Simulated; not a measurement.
# EuSe, PBE: a self-consistent calculation at fixed positions

Program: an electronic-structure code (development build), plane waves with its own PAW datasets. The cell is a known structure type with other elements put in, then strained and with its atoms displaced. It was generated, and needn't be a real material.

## Input

Lengths are in Å, energies in eV and positions fractional. Keys for the starting density, mixing and convergence are left out.

```yaml
crystal:
  lattice:
    - [-0.018304, 3.001007, 3.085792]
    - [3.080247, -0.014779, 3.082267]
    - [3.115658, 3.032893, -0.05019]
  atoms:
    - { symbol: Eu, position: [0.006514, 0.020116, 0.980313] }
    - { symbol: Se, position: [0.52118, 0.490027, 0.473193] }
kpoints:
  mp_grid: { grid: [5, 5, 5], shift: [0.5, 0.0, 0.0] }
magnetization:
  spin_polarized: false
scf:
  occupations: { method: fermi_dirac }
  lower_state_search: "off"
hamiltonian:
  pseudopotentials: { kind: paw }
  xc: pbe
basis:
  ecutwfc: 420
```

## Result

- Free energy: -14232.7987 eV per cell, -7116.3993 eV per atom (its zero depends on the PAW datasets)
- Energy extrapolated to zero smearing: -14232.3549 eV per cell
- Valence electrons: 33
- k-points at the start of the run: 63
- Spin: not polarised

Electrons near each atom are the smooth valence density's integral over a sphere (radii in Å: Eu 1.40, Se 1.40). The spheres may overlap, only waves up to 11 Å⁻¹ are summed, and the values aren't ionic charges.

| Atom | Electrons |
|---|---|
| Eu 1 | 14.72 |
| Se 2 | 15.09 |

Long-wave Fourier components of the smooth valence density, as its integral over the cell times exp(-iG·r), in electrons:

| h k l | d, Å | Re | Im |
|---|---|---|---|
| 0 0 1 | 3.601 | -0.95 | -0.67 |
| 1 0 0 | 3.551 | -0.95 | 1.16 |
| 0 1 0 | 3.547 | -1.11 | -2.16 |
| 1 1 1 | 3.524 | -1.01 | -1.66 |
| 1 1 0 | 3.108 | 21.0 | -2.44 |
| 0 1 1 | 3.107 | 20.8 | 2.53 |
| 1 0 1 | 3.024 | 20.6 | 1.19 |
| 1 0 -1 | 2.217 | 15.0 | -3.68 |
| 0 1 -1 | 2.184 | 15.0 | -2.57 |
| 1 2 1 | 2.179 | 15.0 | 0.20 |
| 1 1 2 | 2.173 | 14.8 | 2.75 |
| 1 -1 0 | 2.161 | 14.9 | -1.05 |
| 2 1 1 | 2.151 | 15.0 | -0.85 |
| 1 1 -1 | 1.887 | -1.85 | 0.17 |

This state isn't known to be the ground state.
